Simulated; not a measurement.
# PtO2Ag2, HSE06: a self-consistent calculation at fixed positions

Program: an electronic-structure code (development build), plane waves with its own PAW datasets. The cell is a known structure type with other elements put in, at an estimated volume. It was generated, and needn't be a real material.

## Input

Lengths are in Å, energies in eV and positions fractional. Keys for the starting density, mixing and convergence are left out.

```yaml
crystal:
  lattice:
    - [0.0, 2.9969, 0.0]
    - [2.595414, -1.49845, 0.0]
    - [-0.865131, 1.49845, -8.256459]
  atoms:
    - { symbol: Pt, position: [0.0, 0.0, 0.0] }
    - { symbol: O, position: [0.3894, 0.6521, 0.8733] }
    - { symbol: O, position: [0.6106, 0.3479, 0.1267] }
    - { symbol: Ag, position: [0.7911, 0.22333, 0.64113] }
    - { symbol: Ag, position: [0.2089, 0.77667, 0.35887] }
kpoints:
  mp_grid: { grid: [4, 4, 1], shift: [0, 0, 0] }
magnetization:
  spin_polarized: false
scf:
  occupations: { method: fermi_dirac }
hamiltonian:
  pseudopotentials: { kind: paw }
  xc: hse06
basis:
  ecutwfc: 420
```

## Result

The hybrid ran on the mesh above. Its free energy and density were then corrected to a 7×7×2 mesh, by adding the change that a PBE run showed between the two meshes.

- Free energy: -28841.9195 eV per cell, -5768.3839 eV per atom (its zero depends on the PAW datasets)
- Valence electrons: 68
- k-points at the start of the run: 10
- Spin: not polarised

Electrons near each atom are the smooth valence density's integral over a sphere (radii in Å: Pt 1.40, O 0.95, Ag 1.40). The spheres may overlap, only waves up to 11 Å⁻¹ are summed, and the values aren't ionic charges.

| Atom | Electrons |
|---|---|
| Pt 1 | 17.66 |
| O 2 | 5.75 |
| O 3 | 5.75 |
| Ag 4 | 18.02 |
| Ag 5 | 18.02 |

Long-wave Fourier components of the smooth valence density, as its integral over the cell times exp(-iG·r), in electrons:

| h k l | d, Å | Re | Im |
|---|---|---|---|
| 0 0 1 | 8.257 | 2.03 | 0.00 |
| 0 0 2 | 4.128 | 7.17 | 0.00 |
| 0 0 3 | 2.752 | 24.8 | 0.00 |
| 0 1 0 | 2.581 | 8.39 | 0.00 |
| 1 0 0 | 2.581 | 8.89 | 0.00 |
| 1 -1 1 | 2.581 | 8.89 | 0.00 |
| 0 1 -1 | 2.540 | -8.75 | 0.00 |
| 1 0 1 | 2.540 | -11.6 | 0.00 |
| 1 -1 0 | 2.540 | -11.6 | 0.00 |
| 0 1 1 | 2.394 | 14.8 | 0.00 |
| 1 0 -1 | 2.394 | 13.3 | 0.00 |
| 1 -1 2 | 2.394 | 13.3 | 0.00 |
| 0 1 -2 | 2.299 | 32.4 | 0.00 |
| 1 0 2 | 2.299 | 30.6 | 0.00 |

This state isn't known to be the ground state.
